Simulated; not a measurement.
# Zr2Ge2Te8Si, a composed functional: a self-consistent calculation at fixed positions

Program: an electronic-structure code (development build), plane waves with its own PAW datasets. The cell is a crystal's, with a point defect. It was generated, and needn't be a real material.

## Input

Lengths are in Å, energies in eV and positions fractional. Keys for the starting density, mixing and convergence are left out.

```yaml
crystal:
  lattice:
    - [4.183132, 0.03511, -0.031814]
    - [2.021294, -8.466535, 0.023131]
    - [0.087907, 0.053893, -11.47552]
  atoms:
    - { symbol: Zr, position: [0.347993, 0.311028, 0.229047] }
    - { symbol: Zr, position: [0.640985, 0.68887, 0.724158] }
    - { symbol: Ge, position: [0.197094, 0.542982, 0.052692] }
    - { symbol: Ge, position: [0.736165, 0.44379, 0.537652] }
    - { symbol: Te, position: [0.99941, 0.028475, 0.265811] }
    - { symbol: Te, position: [0.009014, 0.968611, 0.762821] }
    - { symbol: Te, position: [0.912358, 0.197049, 0.033283] }
    - { symbol: Te, position: [0.081607, 0.814297, 0.545511] }
    - { symbol: Te, position: [0.72274, 0.559838, 0.307303] }
    - { symbol: Te, position: [0.285527, 0.446737, 0.805449] }
    - { symbol: Te, position: [0.353836, 0.244999, 0.50599] }
    - { symbol: Te, position: [0.606442, 0.771736, 0.007324] }
    - { symbol: Si, position: [0.520347, 0.101883, 0.90393] }
kpoints:
  mp_grid: { grid: [5, 2, 2], shift: [0.5, 0.0, 0.0] }
magnetization:
  spin_polarized: false
scf:
  occupations: { method: cold, width: 0.0708 }
  lower_state_search: "off"
hamiltonian:
  pseudopotentials: { kind: paw }
  xc: { exchange: { pbe: 0.21, slater: 0.79 }, correlation: pbe }
basis:
  ecutwfc: 420
```

## Result

- Free energy: -71641.4484 eV per cell, -5510.8806 eV per atom (its zero depends on the PAW datasets)
- Energy extrapolated to zero smearing: -71641.4482 eV per cell
- Valence electrons: 184
- k-points at the start of the run: 12
- Spin: not polarised

Electrons near each atom are the smooth valence density's integral over a sphere (radii in Å: Zr 1.40, Ge 1.40, Te 1.40, Si 1.40). The spheres may overlap, only waves up to 11 Å⁻¹ are summed, and the values aren't ionic charges.

| Atom | Electrons |
|---|---|
| Zr 1 | 9.75 |
| Zr 2 | 9.76 |
| Ge 3 | 12.57 |
| Ge 4 | 12.71 |
| Te 5 | 13.94 |
| Te 6 | 14.09 |
| Te 7 | 14.10 |
| Te 8 | 13.99 |
| Te 9 | 14.01 |
| Te 10 | 14.01 |
| Te 11 | 14.02 |
| Te 12 | 13.94 |
| Si 13 | 3.06 |

Long-wave Fourier components of the smooth valence density, as its integral over the cell times exp(-iG·r), in electrons:

| h k l | d, Å | Re | Im |
|---|---|---|---|
| 0 0 1 | 11.474 | 2.09 | 1.85 |
| 0 1 0 | 8.483 | -16.0 | -2.69 |
| 0 1 -1 | 6.851 | 19.3 | 0.15 |
| 0 1 1 | 6.792 | -14.0 | 5.72 |
| 0 0 2 | 5.737 | 6.92 | -8.72 |
| 0 1 -2 | 4.772 | -11.4 | -3.33 |
| 0 1 2 | 4.732 | -5.06 | -3.18 |
| 0 2 0 | 4.242 | 6.64 | 2.96 |
| 1 0 0 | 4.077 | 13.8 | -1.61 |
| 1 1 0 | 4.045 | 14.3 | 0.20 |
| 0 2 -1 | 3.990 | 18.5 | -16.5 |
| 0 2 1 | 3.967 | -17.5 | -17.8 |
| 1 0 1 | 3.862 | 7.80 | -4.84 |
| 1 1 1 | 3.830 | -15.4 | 5.67 |

This state isn't known to be the ground state.
